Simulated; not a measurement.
# Rh3Cr3As3, PBE: a self-consistent calculation at fixed positions

Program: an electronic-structure code (development build), plane waves with its own PAW datasets. The cell matches entry 1008980 of the Crystallography Open Database, at 1.022 times its volume per atom.

## Input

Lengths are in Å, energies in eV and positions fractional. Keys for the starting density, mixing and convergence are left out.

```yaml
crystal:
  lattice:
    - [6.429752, 0.0, 0.0]
    - [-3.214876, 5.568332, 0.0]
    - [0.0, 0.0, 3.744645]
  atoms:
    - { symbol: Rh, position: [0.261, 0.0, 0.0] }
    - { symbol: Rh, position: [0.739, 0.739, 0.0] }
    - { symbol: Rh, position: [0.0, 0.261, 0.0] }
    - { symbol: Cr, position: [0.588, 0.0, 0.5] }
    - { symbol: Cr, position: [0.412, 0.412, 0.5] }
    - { symbol: Cr, position: [0.0, 0.588, 0.5] }
    - { symbol: As, position: [0.0, 0.0, 0.5] }
    - { symbol: As, position: [0.3333, 0.6667, 0.0] }
    - { symbol: As, position: [0.6667, 0.3333, 0.0] }
kpoints:
  mp_grid: { grid: [3, 3, 5], shift: [0.0, 0.0, 0.0] }
magnetization:
  spin_polarized: false
scf:
  occupations: { method: fermi_dirac }
  lower_state_search: "off"
hamiltonian:
  pseudopotentials: { kind: paw }
  xc: pbe
basis:
  ecutwfc: 420
```

## Result

- Free energy: -43910.6253 eV per cell, -4878.9584 eV per atom (its zero depends on the PAW datasets)
- Energy extrapolated to zero smearing: -43910.3936 eV per cell
- Valence electrons: 138
- k-points at the start of the run: 12
- Spin: not polarised

Electrons near each atom are the smooth valence density's integral over a sphere (radii in Å: Rh 1.40, Cr 1.40, As 1.40). The spheres may overlap, only waves up to 11 Å⁻¹ are summed, and the values aren't ionic charges.

| Atom | Electrons |
|---|---|
| Rh 1 | 16.52 |
| Rh 2 | 16.52 |
| Rh 3 | 16.52 |
| Cr 4 | 13.18 |
| Cr 5 | 13.18 |
| Cr 6 | 13.18 |
| As 7 | 14.57 |
| As 8 | 14.55 |
| As 9 | 14.55 |

Long-wave Fourier components of the smooth valence density, as its integral over the cell times exp(-iG·r), in electrons:

| h k l | d, Å | Re | Im |
|---|---|---|---|
| 0 1 0 | 5.568 | 4.08 | 0.00 |
| 1 0 0 | 5.568 | 4.08 | 0.00 |
| 1 -1 0 | 5.568 | 4.06 | 0.00 |
| 0 0 1 | 3.745 | 17.0 | 0.00 |
| 1 1 0 | 3.215 | 6.27 | -5.17 |
| 1 -2 0 | 3.215 | 6.27 | -5.17 |
| 2 -1 0 | 3.215 | 6.27 | 5.17 |
| 0 1 1 | 3.107 | -4.32 | 0.00 |
| 0 1 -1 | 3.107 | -4.32 | 0.00 |
| 1 0 1 | 3.107 | -4.32 | 0.00 |
| 1 0 -1 | 3.107 | -4.32 | 0.00 |
| 1 -1 1 | 3.107 | -4.33 | 0.00 |
| 1 -1 -1 | 3.107 | -4.33 | 0.00 |
| 0 2 0 | 2.784 | 6.94 | 0.00 |

This state isn't known to be the ground state.
